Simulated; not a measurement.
# RhFe, r2SCAN: a self-consistent calculation at fixed positions

Program: an electronic-structure code (development build), plane waves with its own PAW datasets. The cell matches entry 1541194 of the Crystallography Open Database, at 1.014 times its volume per atom.

## Input

Lengths are in Å, energies in eV and positions fractional. Keys for the starting density, mixing and convergence are left out.

```yaml
crystal:
  lattice:
    - [3.00647, 0.0, 0.0]
    - [0.0, 3.00647, 0.0]
    - [0.0, 0.0, 3.00647]
  atoms:
    - { symbol: Rh, position: [0.5, 0.5, 0.5] }
    - { symbol: Fe, position: [0.0, 0.0, 0.0] }
kpoints:
  mp_grid: { grid: [6, 6, 6], shift: [0.5, 0.5, 0.5] }
magnetization:
  spin_polarized: false
scf:
  occupations: { method: fermi_dirac, width: 0.0121 }
  lower_state_search: "off"
hamiltonian:
  pseudopotentials: { kind: paw }
  xc: r2scan
basis:
  ecutwfc: 500
```

## Result

- Free energy: -10899.3523 eV per cell, -5449.6762 eV per atom (its zero depends on the PAW datasets)
- Energy extrapolated to zero smearing: -10899.3502 eV per cell
- Valence electrons: 33
- k-points at the start of the run: 10
- Spin: not polarised

Electrons near each atom are the smooth valence density's integral over a sphere (radii in Å: Rh 1.40, Fe 1.40). The spheres may overlap, only waves up to 11 Å⁻¹ are summed, and the values aren't ionic charges.

| Atom | Electrons |
|---|---|
| Rh 1 | 16.32 |
| Fe 2 | 15.73 |

Long-wave Fourier components of the smooth valence density, as its integral over the cell times exp(-iG·r), in electrons:

| h k l | d, Å | Re | Im |
|---|---|---|---|
| 0 0 1 | 3.006 | 0.73 | 0.00 |
| 0 1 0 | 3.006 | 0.73 | 0.00 |
| 1 0 0 | 3.006 | 0.73 | 0.00 |
| 0 1 1 | 2.126 | 16.1 | 0.00 |
| 0 1 -1 | 2.126 | 16.1 | 0.00 |
| 1 0 1 | 2.126 | 16.1 | 0.00 |
| 1 0 -1 | 2.126 | 16.1 | 0.00 |
| 1 1 0 | 2.126 | 16.1 | 0.00 |
| 1 -1 0 | 2.126 | 16.1 | 0.00 |
| 1 1 1 | 1.736 | 2.01 | 0.00 |
| 1 1 -1 | 1.736 | 2.01 | 0.00 |
| 1 -1 1 | 1.736 | 2.01 | 0.00 |
| 1 -1 -1 | 1.736 | 2.01 | 0.00 |
| 0 0 2 | 1.503 | 9.77 | 0.00 |

This state isn't known to be the ground state.
